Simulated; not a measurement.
# Si2La2Ru2, r2SCAN +U: a self-consistent calculation at fixed positions

Program: an electronic-structure code (development build), plane waves with its own PAW datasets. The cell matches entry 1536459 of the Crystallography Open Database, at 1.033 times its volume per atom.

## Input

Lengths are in Å, energies in eV and positions fractional. Keys for the starting density, mixing and convergence are left out.

```yaml
crystal:
  lattice:
    - [4.257402, 0.0, 0.0]
    - [0.0, 4.257402, 0.0]
    - [0.0, 0.0, 7.155994]
  atoms:
    - { symbol: Si, position: [0.25, 0.25, 0.175] }
    - { symbol: Si, position: [0.75, 0.75, 0.825] }
    - { symbol: La, position: [0.25, 0.25, 0.679] }
    - { symbol: La, position: [0.75, 0.75, 0.321] }
    - { symbol: Ru, position: [0.75, 0.25, 0.0] }
    - { symbol: Ru, position: [0.25, 0.75, 0.0] }
kpoints:
  mp_grid: { grid: [4, 4, 3], shift: [0.0, 0.0, 0.5] }
magnetization:
  spin_polarized: false
scf:
  occupations: { method: fermi_dirac }
  lower_state_search: "off"
hamiltonian:
  pseudopotentials: { kind: paw }
  xc: r2scan
  hubbard:
    projectors: all-electron-ortho-atomic
    sites: [{ species: Ru, l: d, u_eff: 0.51 }]
basis:
  ecutwfc: 500
```

## Result

- Free energy: -25593.0062 eV per cell, -4265.5010 eV per atom (its zero depends on the PAW datasets)
- Energy extrapolated to zero smearing: -25592.9385 eV per cell
- Valence electrons: 62
- k-points at the start of the run: 12
- Spin: not polarised

Electrons near each atom are the smooth valence density's integral over a sphere (radii in Å: Si 1.40, La 1.40, Ru 1.40). The spheres may overlap, only waves up to 11 Å⁻¹ are summed, and the values aren't ionic charges.

| Atom | Electrons |
|---|---|
| Si 1 | 3.67 |
| Si 2 | 3.67 |
| La 3 | 8.24 |
| La 4 | 8.24 |
| Ru 5 | 15.37 |
| Ru 6 | 15.37 |

Eigenvalues of the Hubbard occupation matrices (for one spin):

- Ru 5 4d: 0.63 0.74 0.78 0.78 0.80
- Ru 6 4d: 0.63 0.74 0.78 0.78 0.80

Long-wave Fourier components of the smooth valence density, as its integral over the cell times exp(-iG·r), in electrons:

| h k l | d, Å | Re | Im |
|---|---|---|---|
| 0 0 1 | 7.156 | 24.5 | 0.00 |
| 0 1 1 | 3.659 | 6.56 | 0.00 |
| 0 1 -1 | 3.659 | -6.56 | 0.00 |
| 1 0 1 | 3.659 | 6.56 | 0.00 |
| 1 0 -1 | 3.659 | -6.56 | 0.00 |
| 0 0 2 | 3.578 | 13.5 | 0.00 |
| 1 1 0 | 3.010 | 9.23 | 0.00 |
| 1 -1 0 | 3.010 | -9.23 | 0.00 |
| 1 1 1 | 2.775 | 20.3 | 0.00 |
| 1 1 -1 | 2.775 | 20.3 | 0.00 |
| 1 -1 1 | 2.775 | -20.3 | 0.00 |
| 1 -1 -1 | 2.775 | -20.3 | 0.00 |
| 0 1 2 | 2.739 | -6.38 | 0.00 |
| 0 1 -2 | 2.739 | 6.38 | 0.00 |

This state isn't known to be the ground state.
